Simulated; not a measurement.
# YbPd2Si2, PBEsol: a self-consistent calculation at fixed positions

Program: an electronic-structure code (development build), plane waves with its own PAW datasets. The cell matches entry 1538947 of the Crystallography Open Database, at 1.030 times its volume per atom.

## Input

Lengths are in Å, energies in eV and positions fractional. Keys for the starting density, mixing and convergence are left out.

```yaml
crystal:
  lattice:
    - [-2.06902324, 2.06902324, 4.98776979]
    - [2.06902324, -2.06902324, 4.98776979]
    - [2.06902324, 2.06902324, -4.98776979]
  atoms:
    - { symbol: Yb, position: [0.0, 0.0, 0.0] }
    - { symbol: Pd, position: [0.75, 0.25, 0.5] }
    - { symbol: Pd, position: [0.25, 0.75, 0.5] }
    - { symbol: Si, position: [0.375, 0.375, 0.0] }
    - { symbol: Si, position: [0.625, 0.625, 0.0] }
kpoints:
  mp_grid: { grid: [5, 5, 6], shift: [0.0, 0.0, 0.0] }
magnetization:
  spin_polarized: false
scf:
  occupations: { method: fermi_dirac }
  lower_state_search: "off"
hamiltonian:
  pseudopotentials: { kind: paw }
  xc: pbesol
basis:
  ecutwfc: 420
```

## Result

- Free energy: -28737.3126 eV per cell, -5747.4625 eV per atom (its zero depends on the PAW datasets)
- Energy extrapolated to zero smearing: -28737.2201 eV per cell
- Valence electrons: 68
- k-points at the start of the run: 48
- Spin: not polarised

Electrons near each atom are the smooth valence density's integral over a sphere (radii in Å: Yb 1.40, Pd 1.40, Si 1.40). The spheres may overlap, only waves up to 11 Å⁻¹ are summed, and the values aren't ionic charges.

| Atom | Electrons |
|---|---|
| Yb 1 | 21.99 |
| Pd 2 | 17.63 |
| Pd 3 | 17.63 |
| Si 4 | 3.70 |
| Si 5 | 3.70 |

Long-wave Fourier components of the smooth valence density, as its integral over the cell times exp(-iG·r), in electrons:

| h k l | d, Å | Re | Im |
|---|---|---|---|
| 1 1 -1 | 4.988 | -9.99 | 0.00 |
| 0 1 0 | 3.822 | 16.0 | 0.00 |
| 0 1 -1 | 3.822 | 16.0 | 0.00 |
| 1 0 0 | 3.822 | 16.0 | 0.00 |
| 1 0 -1 | 3.822 | 16.0 | 0.00 |
| 0 0 1 | 2.926 | -4.70 | 0.00 |
| 1 -1 0 | 2.926 | -4.70 | 0.00 |
| 1 2 -2 | 2.592 | 15.8 | 0.00 |
| 1 2 -1 | 2.592 | 15.8 | 0.00 |
| 2 1 -2 | 2.592 | 15.8 | 0.00 |
| 2 1 -1 | 2.592 | 15.8 | 0.00 |
| 2 0 -1 | 2.524 | 34.4 | 0.00 |
| 0 2 -1 | 2.524 | 34.4 | 0.00 |
| 1 1 0 | 2.524 | 34.4 | 0.00 |

This state isn't known to be the ground state.
